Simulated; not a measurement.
# Se16Cr8Cu8Fe, PBE: a self-consistent calculation at fixed positions

Program: an electronic-structure code (development build), plane waves with its own PAW datasets. The cell is a crystal's, with a point defect. It was generated, and needn't be a real material.

## Input

Lengths are in Å, energies in eV and positions fractional. Keys for the starting density, mixing and convergence are left out.

```yaml
crystal:
  lattice:
    - [7.429722, -0.036153, -0.01147]
    - [-1.873448, 5.336185, -6.475888]
    - [1.81083, 7.411237, 6.444882]
  atoms:
    - { symbol: Se, position: [0.550323, 0.789127, 0.581643] }
    - { symbol: Se, position: [0.052449, 0.287843, 0.075198] }
    - { symbol: Se, position: [0.809083, 0.545995, 0.324305] }
    - { symbol: Se, position: [0.291866, 0.042103, 0.828271] }
    - { symbol: Se, position: [0.04769, 0.794244, 0.574496] }
    - { symbol: Se, position: [0.553348, 0.28929, 0.073586] }
    - { symbol: Se, position: [0.302636, 0.546581, 0.326774] }
    - { symbol: Se, position: [0.810918, 0.047418, 0.82056] }
    - { symbol: Cr, position: [0.00439, 0.997674, 0.994495] }
    - { symbol: Cr, position: [0.502074, 0.500124, 0.502081] }
    - { symbol: Cr, position: [0.246049, 0.750718, 0.754183] }
    - { symbol: Cr, position: [0.751419, 0.25593, 0.251161] }
    - { symbol: Cr, position: [0.505053, 0.998965, 0.000632] }
    - { symbol: Cr, position: [0.999441, 0.496511, 0.501469] }
    - { symbol: Cr, position: [0.749605, 0.750483, 0.749609] }
    - { symbol: Cr, position: [0.250484, 0.253349, 0.245031] }
    - { symbol: Cu, position: [0.643845, 0.994539, 0.429843] }
    - { symbol: Cu, position: [0.143014, 0.496785, 0.930787] }
    - { symbol: Cu, position: [0.895384, 0.754532, 0.178005] }
    - { symbol: Cu, position: [0.390024, 0.250685, 0.675243] }
    - { symbol: Cu, position: [0.145436, 0.005987, 0.430535] }
    - { symbol: Cu, position: [0.637203, 0.500248, 0.928359] }
    - { symbol: Cu, position: [0.383512, 0.746413, 0.183282] }
    - { symbol: Cu, position: [0.893125, 0.246804, 0.686751] }
    - { symbol: Se, position: [0.19343, 0.954707, 0.17514] }
    - { symbol: Se, position: [0.691989, 0.457493, 0.674089] }
    - { symbol: Se, position: [0.452401, 0.704978, 0.925188] }
    - { symbol: Se, position: [0.946287, 0.20928, 0.419017] }
    - { symbol: Se, position: [0.694961, 0.956694, 0.174548] }
    - { symbol: Se, position: [0.192011, 0.455431, 0.671833] }
    - { symbol: Se, position: [0.946302, 0.713912, 0.928237] }
    - { symbol: Se, position: [0.442738, 0.20189, 0.421869] }
    - { symbol: Fe, position: [0.606013, 0.075021, 0.652844] }
kpoints:
  mp_grid: { grid: [3, 2, 2], shift: [0.5, 0.5, 0.0] }
magnetization:
  spin_polarized: false
scf:
  occupations: { method: fermi_dirac }
  lower_state_search: "off"
hamiltonian:
  pseudopotentials: { kind: paw }
  xc: pbe
basis:
  ecutwfc: 420
```

## Result

- Free energy: -172008.4320 eV per cell, -5212.3767 eV per atom (its zero depends on the PAW datasets)
- Energy extrapolated to zero smearing: -172007.4836 eV per cell
- Valence electrons: 536
- k-points at the start of the run: 6
- Spin: not polarised

Electrons near each atom are the smooth valence density's integral over a sphere (radii in Å: Se 1.40, Cr 1.40, Cu 1.40, Fe 1.40). The spheres may overlap, only waves up to 11 Å⁻¹ are summed, and the values aren't ionic charges.

| Atom | Electrons |
|---|---|
| Se 1 | 15.20 |
| Se 2 | 15.14 |
| Se 3 | 15.14 |
| Se 4 | 15.17 |
| Se 5 | 15.11 |
| Se 6 | 15.13 |
| Se 7 | 15.16 |
| Se 8 | 15.31 |
| Cr 9 | 13.39 |
| Cr 10 | 13.29 |
| Cr 11 | 13.27 |
| Cr 12 | 13.29 |
| Cr 13 | 13.25 |
| Cr 14 | 13.30 |
| Cr 15 | 13.33 |
| Cr 16 | 13.29 |
| Cu 17 | 18.72 |
| Cu 18 | 18.52 |
| Cu 19 | 18.61 |
| Cu 20 | 18.68 |
| Cu 21 | 18.59 |
| Cu 22 | 18.57 |
| Cu 23 | 18.62 |
| Cu 24 | 18.81 |
| Se 25 | 15.17 |
| Se 26 | 15.18 |
| Se 27 | 15.19 |
| Se 28 | 15.17 |
| Se 29 | 15.16 |
| Se 30 | 15.19 |
| Se 31 | 15.20 |
| Se 32 | 15.17 |
| Fe 33 | 15.67 |

Long-wave Fourier components of the smooth valence density, as the integral over the cell of the density times exp(-iG·r), in electrons:

| h k l | d, Å | Re | Im |
|---|---|---|---|
| 0 0 1 | 9.826 | -7.80 | 12.9 |
| 0 1 0 | 8.384 | 14.5 | -6.84 |
| 1 0 0 | 7.147 | -8.51 | 7.48 |
| 0 1 -1 | 6.466 | 6.87 | 52.1 |
| 1 0 1 | 6.301 | -1.26 | -14.7 |
| 0 1 1 | 6.294 | -0.39 | 14.7 |
| 1 -1 0 | 6.117 | -9.87 | 3.94 |
| 1 -1 1 | 5.619 | 5.45 | -9.28 |
| 1 0 -1 | 5.369 | 16.4 | 3.95 |
| 1 1 0 | 4.946 | -3.77 | 11.6 |
| 0 0 2 | 4.913 | -6.15 | -12.7 |
| 1 -1 -1 | 4.851 | 12.0 | 5.07 |
| 1 1 1 | 4.605 | -1.48 | -8.98 |
| 1 0 2 | 4.406 | 8.89 | 7.30 |

This state isn't known to be the ground state. Spin polarisation was switched off, and a magnetic state may lie much lower.
